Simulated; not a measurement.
# Yb2Ni2O3Se2, r2SCAN: a self-consistent calculation at fixed positions

Program: an electronic-structure code (development build), plane waves with its own PAW datasets. The cell is a known structure type with other elements put in, then strained and with its atoms displaced. It was generated, and needn't be a real material.

## Input

Lengths are in Å, energies in eV and positions fractional. Keys for the starting density, mixing and convergence are left out.

```yaml
crystal:
  lattice:
    - [-0.011339, 3.841306, 0.006001]
    - [3.903557, -0.011339, -0.002501]
    - [1.951771, 1.9014, -8.784828]
  atoms:
    - { symbol: Yb, position: [0.632743, 0.619112, 0.630381] }
    - { symbol: Yb, position: [0.338933, 0.300614, 0.375447] }
    - { symbol: Ni, position: [0.976958, 0.549047, 0.007153] }
    - { symbol: Ni, position: [0.48701, 0.017059, 0.999723] }
    - { symbol: O, position: [0.263192, 0.799257, 0.50517] }
    - { symbol: O, position: [0.764762, 0.214972, 0.502239] }
    - { symbol: O, position: [0.491155, 0.526969, 0.985856] }
    - { symbol: Se, position: [0.068943, 0.146827, 0.804313] }
    - { symbol: Se, position: [0.909825, 0.884592, 0.202991] }
kpoints:
  mp_grid: { grid: [5, 5, 2], shift: [0.5, 0.0, 0.0] }
magnetization:
  spin_polarized: false
scf:
  occupations: { method: fermi_dirac }
  lower_state_search: standard
hamiltonian:
  pseudopotentials: { kind: paw }
  xc: r2scan
basis:
  ecutwfc: 500
```

## Result

- Free energy: -51971.5414 eV per cell, -5774.6157 eV per atom (its zero depends on the PAW datasets)
- Energy extrapolated to zero smearing: -51971.3258 eV per cell
- Valence electrons: 134
- k-points at the start of the run: 26
- Spin: not polarised

Electrons near each atom are the smooth valence density's integral over a sphere (radii in Å: Yb 1.40, Ni 1.38, O 0.95, Se 1.40). The spheres may overlap, only waves up to 11 Å⁻¹ are summed, and the values aren't ionic charges.

| Atom | Electrons |
|---|---|
| Yb 1 | 22.23 |
| Yb 2 | 22.24 |
| Ni 3 | 17.86 |
| Ni 4 | 17.81 |
| O 5 | 5.79 |
| O 6 | 5.76 |
| O 7 | 5.72 |
| Se 8 | 15.13 |
| Se 9 | 15.12 |

Long-wave Fourier components of the smooth valence density, as its integral over the cell times exp(-iG·r), in electrons:

| h k l | d, Å | Re | Im |
|---|---|---|---|
| 0 0 1 | 8.787 | 6.60 | 0.41 |
| 0 0 2 | 4.393 | 24.6 | 0.10 |
| 0 1 1 | 3.812 | 7.33 | -0.52 |
| 0 1 0 | 3.810 | -4.18 | -2.99 |
| 1 0 0 | 3.755 | -5.48 | 0.14 |
| 1 0 1 | 3.750 | 7.52 | -0.10 |
| 0 1 2 | 3.250 | 25.3 | 10.4 |
| 0 1 -1 | 3.246 | 14.8 | 13.2 |
| 1 0 -1 | 3.217 | 24.6 | 4.94 |
| 1 0 2 | 3.208 | 13.6 | -0.24 |
| 0 0 3 | 2.929 | 28.2 | -0.08 |
| 1 -1 0 | 2.746 | 21.0 | -8.68 |
| 1 1 1 | 2.730 | 17.5 | 12.0 |
| 1 -1 -1 | 2.623 | -18.9 | -3.05 |

This state isn't known to be the ground state.
